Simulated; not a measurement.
# Au2Rh4S8, PBE: a self-consistent calculation at fixed positions

Program: an electronic-structure code (development build), plane waves with its own PAW datasets. The cell is a known structure type with other elements put in, then strained and with its atoms displaced. It was generated, and needn't be a real material.

## Input

Lengths are in Å, energies in eV and positions fractional. Keys for the starting density, mixing and convergence are left out.

```yaml
crystal:
  lattice:
    - [-0.123164, 5.069643, 5.054705]
    - [4.79727, 0.100864, 4.830677]
    - [4.900876, 4.949221, -0.002742]
  atoms:
    - { symbol: Au, position: [0.981589, 0.016541, 0.001377] }
    - { symbol: Au, position: [0.261944, 0.244892, 0.257887] }
    - { symbol: Rh, position: [0.617074, 0.613667, 0.654683] }
    - { symbol: Rh, position: [0.129195, 0.647962, 0.609881] }
    - { symbol: Rh, position: [0.608344, 0.631308, 0.127134] }
    - { symbol: Rh, position: [0.627193, 0.093936, 0.630515] }
    - { symbol: S, position: [0.403077, 0.43461, 0.326465] }
    - { symbol: S, position: [0.408195, 0.854295, 0.866626] }
    - { symbol: S, position: [0.406147, 0.390256, 0.828349] }
    - { symbol: S, position: [0.85937, 0.396923, 0.869542] }
    - { symbol: S, position: [0.846902, 0.398948, 0.347884] }
    - { symbol: S, position: [0.85213, 0.848295, 0.887005] }
    - { symbol: S, position: [0.357467, 0.852867, 0.383693] }
    - { symbol: S, position: [0.878356, 0.878194, 0.400683] }
kpoints:
  mp_grid: { grid: [3, 3, 3], shift: [0.0, 0.5, 0.5] }
magnetization:
  spin_polarized: false
scf:
  occupations: { method: fermi_dirac }
  lower_state_search: "off"
hamiltonian:
  pseudopotentials: { kind: paw }
  xc: pbe
basis:
  ecutwfc: 420
```

## Result

- Free energy: -59127.8941 eV per cell, -4223.4210 eV per atom (its zero depends on the PAW datasets)
- Energy extrapolated to zero smearing: -59127.7823 eV per cell
- Valence electrons: 154
- k-points at the start of the run: 14
- Spin: not polarised

Electrons near each atom are the smooth valence density's integral over a sphere (radii in Å: Au 1.40, Rh 1.40, S 1.32). The spheres may overlap, only waves up to 11 Å⁻¹ are summed, and the values aren't ionic charges.

| Atom | Electrons |
|---|---|
| Au 1 | 18.28 |
| Au 2 | 18.15 |
| Rh 3 | 16.62 |
| Rh 4 | 16.60 |
| Rh 5 | 17.14 |
| Rh 6 | 16.52 |
| S 7 | 5.91 |
| S 8 | 5.70 |
| S 9 | 5.58 |
| S 10 | 5.79 |
| S 11 | 5.41 |
| S 12 | 5.59 |
| S 13 | 5.81 |
| S 14 | 5.69 |

Long-wave Fourier components of the smooth valence density, as its integral over the cell times exp(-iG·r), in electrons:

| h k l | d, Å | Re | Im |
|---|---|---|---|
| 1 0 0 | 5.881 | -10.3 | 7.69 |
| 0 0 1 | 5.695 | -4.00 | 5.52 |
| 1 1 1 | 5.688 | -4.52 | -10.0 |
| 0 1 0 | 5.536 | -4.55 | 9.97 |
| 1 0 1 | 4.955 | -6.08 | 3.98 |
| 1 1 0 | 4.936 | 5.54 | -0.33 |
| 0 1 1 | 4.907 | -4.92 | -1.47 |
| 2 1 1 | 3.578 | 26.6 | 3.90 |
| 1 0 -1 | 3.563 | 26.2 | 6.33 |
| 1 -1 0 | 3.491 | 26.3 | 3.59 |
| 1 1 2 | 3.482 | 26.5 | 3.45 |
| 0 1 -1 | 3.422 | 24.8 | -3.65 |
| 1 2 1 | 3.403 | 26.9 | -9.02 |
| 2 1 0 | 3.053 | 25.5 | 26.0 |

This state isn't known to be the ground state.
